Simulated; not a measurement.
# SnAs2S6K2, r2SCAN: a self-consistent calculation at fixed positions

Program: an electronic-structure code (development build), plane waves with its own PAW datasets. The cell is a crystal's, with a point defect. It was generated, and needn't be a real material.

## Input

Lengths are in Å, energies in eV and positions fractional. Keys for the starting density, mixing and convergence are left out.

```yaml
crystal:
  lattice:
    - [3.400974, 5.691415, 0.043153]
    - [-3.097674, 5.516304, 0.1642]
    - [-0.129823, 0.128395, 7.001779]
  atoms:
    - { symbol: Sn, position: [0.012449, 0.990997, 0.987824] }
    - { symbol: As, position: [0.340392, 0.358239, 0.067282] }
    - { symbol: S, position: [0.670398, 0.69206, 0.939085] }
    - { symbol: S, position: [0.115988, 0.213503, 0.22719] }
    - { symbol: As, position: [0.6638, 0.11544, 0.230534] }
    - { symbol: S, position: [0.23306, 0.639079, 0.220476] }
    - { symbol: S, position: [0.892256, 0.764629, 0.779425] }
    - { symbol: S, position: [0.317983, 0.883424, 0.767634] }
    - { symbol: S, position: [0.770438, 0.351035, 0.748728] }
    - { symbol: K, position: [0.341515, 0.339001, 0.607889] }
    - { symbol: K, position: [0.664091, 0.669101, 0.385382] }
kpoints:
  mp_grid: { grid: [3, 4, 3], shift: [0.5, 0.5, 0.5] }
magnetization:
  spin_polarized: false
scf:
  occupations: { method: cold, width: 0.2385 }
  lower_state_search: "off"
hamiltonian:
  pseudopotentials: { kind: paw }
  xc: r2scan
basis:
  ecutwfc: 500
```

## Result

- Free energy: -24289.7602 eV per cell, -2208.1600 eV per atom (its zero depends on the PAW datasets)
- Energy extrapolated to zero smearing: -24289.7687 eV per cell
- Valence electrons: 98
- k-points at the start of the run: 18
- Spin: not polarised

Electrons near each atom are the smooth valence density's integral over a sphere (radii in Å: Sn 1.40, As 1.40, S 1.32, K 1.40). The spheres may overlap, only waves up to 11 Å⁻¹ are summed, and the values aren't ionic charges.

| Atom | Electrons |
|---|---|
| Sn 1 | 12.41 |
| As 2 | 14.78 |
| S 3 | 5.30 |
| S 4 | 5.33 |
| As 5 | 14.25 |
| S 6 | 5.80 |
| S 7 | 5.46 |
| S 8 | 5.32 |
| S 9 | 5.26 |
| K 10 | 7.87 |
| K 11 | 7.88 |

Long-wave Fourier components of the smooth valence density, as the integral over the cell of the density times exp(-iG·r), in electrons:

| h k l | d, Å | Re | Im |
|---|---|---|---|
| 0 0 1 | 6.994 | 22.3 | -11.6 |
| 1 0 0 | 5.752 | -5.85 | -0.99 |
| 1 1 0 | 5.595 | 3.35 | 17.3 |
| 0 1 0 | 5.483 | 3.26 | -10.9 |
| 1 0 -1 | 4.475 | 5.61 | -14.3 |
| 1 1 1 | 4.453 | 22.4 | 9.75 |
| 0 1 1 | 4.427 | -1.74 | -7.81 |
| 1 0 1 | 4.411 | 10.8 | 0.71 |
| 1 1 -1 | 4.289 | -3.57 | 8.13 |
| 0 1 -1 | 4.211 | 18.2 | -1.29 |
| 0 0 2 | 3.497 | -6.04 | -7.53 |
| 2 1 0 | 3.313 | 18.5 | -8.25 |
| 1 -1 0 | 3.244 | 18.9 | 2.40 |
| 1 2 0 | 3.159 | 30.7 | -0.79 |

This state isn't known to be the ground state.
